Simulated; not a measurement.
# Cs2Cd2Cl6Ir5Ce, a composed functional: a self-consistent calculation at fixed positions

Program: an electronic-structure code (development build), plane waves with its own PAW datasets. The cell is a stack of two films. It was generated, and needn't be a real material.

## Input

Lengths are in Å, energies in eV and positions fractional. Keys for the starting density, mixing and convergence are left out.

```yaml
crystal:
  lattice:
    - [4.74473, 0.110395, -0.045522]
    - [0.121449, 5.23932, -0.072446]
    - [-0.153195, -0.221614, 16.255419]
  atoms:
    - { symbol: Cs, position: [0.464712, 0.084444, 0.273276] }
    - { symbol: Cs, position: [0.491228, 0.141672, 0.601994] }
    - { symbol: Cd, position: [0.937618, 0.595282, 0.095914] }
    - { symbol: Cd, position: [0.956876, 0.587981, 0.431398] }
    - { symbol: Cl, position: [0.408542, 0.626796, 0.070846] }
    - { symbol: Cl, position: [0.441605, 0.654072, 0.428969] }
    - { symbol: Cl, position: [0.008504, 0.158471, 0.092004] }
    - { symbol: Cl, position: [0.977429, 0.1175, 0.443095] }
    - { symbol: Cl, position: [0.94598, 0.627437, 0.25891] }
    - { symbol: Cl, position: [0.95406, 0.68051, 0.599555] }
    - { symbol: Ir, position: [0.430812, 0.284648, 0.835075] }
    - { symbol: Ir, position: [0.396504, 0.812388, 0.756024] }
    - { symbol: Ce, position: [0.439572, 0.79362, 0.93226] }
    - { symbol: Ir, position: [0.948251, 0.277801, 0.926648] }
    - { symbol: Ir, position: [0.974335, 0.551189, 0.786003] }
    - { symbol: Ir, position: [0.962918, 0.065762, 0.807024] }
kpoints:
  mp_grid: { grid: [4, 4, 2], shift: [0.5, 0.0, 0.5] }
magnetization:
  spin_polarized: false
scf:
  occupations: { method: gaussian, width: 0.0115 }
  lower_state_search: "off"
hamiltonian:
  pseudopotentials: { kind: paw }
  xc:
    exchange: { pbe: { weight: 1.0, kappa: 1.116, mu: 0.228 } }
    correlation: pbe
basis:
  ecutwfc: 420
```

## Result

- Free energy: -100781.1023 eV per cell, -6298.8189 eV per atom (its zero depends on the PAW datasets)
- Energy extrapolated to zero smearing: -100781.1012 eV per cell
- Valence electrons: 197
- k-points at the start of the run: 16
- Spin: not polarised

Electrons near each atom are the smooth valence density's integral over a sphere (radii in Å: Cs 1.40, Cd 1.40, Cl 1.28, Ir 1.40, Ce 1.40). The spheres may overlap, only waves up to 11 Å⁻¹ are summed, and the values aren't ionic charges.

| Atom | Electrons |
|---|---|
| Cs 1 | 6.71 |
| Cs 2 | 6.72 |
| Cd 3 | 18.93 |
| Cd 4 | 18.74 |
| Cl 5 | 6.47 |
| Cl 6 | 6.34 |
| Cl 7 | 6.30 |
| Cl 8 | 6.27 |
| Cl 9 | 6.24 |
| Cl 10 | 6.19 |
| Ir 11 | 15.92 |
| Ir 12 | 15.88 |
| Ce 13 | 9.37 |
| Ir 14 | 16.08 |
| Ir 15 | 15.86 |
| Ir 16 | 16.33 |

Long-wave Fourier components of the smooth valence density, as its integral over the cell times exp(-iG·r), in electrons:

| h k l | d, Å | Re | Im |
|---|---|---|---|
| 0 0 1 | 16.249 | 27.7 | 37.5 |
| 0 0 2 | 8.124 | -8.00 | 37.1 |
| 0 0 3 | 5.416 | -37.3 | -41.8 |
| 0 1 0 | 5.234 | -24.4 | 12.5 |
| 0 1 -1 | 5.021 | -14.4 | -29.0 |
| 0 1 1 | 4.943 | 10.3 | 1.34 |
| 1 0 0 | 4.740 | 40.8 | 1.06 |
| 1 0 -1 | 4.573 | -6.02 | 7.54 |
| 1 0 1 | 4.529 | 15.1 | -11.2 |
| 0 1 -2 | 4.455 | -33.8 | -2.61 |
| 0 1 2 | 4.347 | 1.73 | 2.08 |
| 1 0 -2 | 4.127 | 10.0 | 6.52 |
| 1 0 2 | 4.062 | 16.8 | 12.1 |
| 0 0 4 | 4.062 | -7.37 | -18.8 |

This state isn't known to be the ground state.
